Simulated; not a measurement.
# HCGaIr, PBE: a self-consistent calculation at fixed positions

Program: an electronic-structure code (development build), plane waves with its own PAW datasets. The cell is a known structure type with other elements put in, at an estimated volume. It was generated, and needn't be a real material.

## Input

Lengths are in Å, energies in eV and positions fractional. Keys for the starting density, mixing and convergence are left out.

```yaml
crystal:
  lattice:
    - [3.590221, 0.0, 0.0]
    - [-1.79511, 3.109226, 0.0]
    - [0.0, 0.0, 4.179684]
  atoms:
    - { symbol: H, position: [0.6667, 0.3333, 0.925] }
    - { symbol: C, position: [0.3333, 0.6667, 0.4337] }
    - { symbol: Ga, position: [0.6667, 0.3333, 0.5568] }
    - { symbol: Ir, position: [0.0, 0.0, 0.0] }
kpoints:
  mp_grid: { grid: [6, 6, 4], shift: [0.0, 0.0, 0.5] }
magnetization:
  spin_polarized: false
scf:
  occupations: { method: fermi_dirac }
  lower_state_search: "off"
hamiltonian:
  pseudopotentials: { kind: paw }
  xc: pbe
basis:
  ecutwfc: 420
```

## Result

- Free energy: -15979.5031 eV per cell, -3994.8758 eV per atom (its zero depends on the PAW datasets)
- Energy extrapolated to zero smearing: -15979.4627 eV per cell
- Valence electrons: 35
- k-points at the start of the run: 42
- Spin: not polarised

Electrons near each atom are the smooth valence density's integral over a sphere (radii in Å: H 0.66, C 1.06, Ga 1.40, Ir 1.40). The spheres may overlap, only waves up to 11 Å⁻¹ are summed, and the values aren't ionic charges.

| Atom | Electrons |
|---|---|
| H 1 | 0.68 |
| C 2 | 3.43 |
| Ga 3 | 12.48 |
| Ir 4 | 15.64 |

Long-wave Fourier components of the smooth valence density, as its integral over the cell times exp(-iG·r), in electrons:

| h k l | d, Å | Re | Im |
|---|---|---|---|
| 0 0 1 | 4.180 | 0.80 | 2.85 |
| 0 1 0 | 3.109 | 4.18 | -6.46 |
| 1 0 0 | 3.109 | 4.18 | 6.46 |
| 1 -1 0 | 3.109 | 4.18 | -6.46 |
| 0 1 1 | 2.495 | 15.7 | 3.56 |
| 0 1 -1 | 2.495 | 9.16 | 5.92 |
| 1 0 1 | 2.495 | 9.16 | -5.92 |
| 1 0 -1 | 2.495 | 15.7 | -3.56 |
| 1 -1 1 | 2.495 | 15.7 | 3.56 |
| 1 -1 -1 | 2.495 | 9.16 | 5.92 |
| 0 0 2 | 2.090 | 12.8 | -3.40 |
| 1 1 0 | 1.795 | 12.1 | 0.00 |
| 1 -2 0 | 1.795 | 12.1 | 0.00 |
| 2 -1 0 | 1.795 | 12.1 | 0.00 |

This state isn't known to be the ground state.
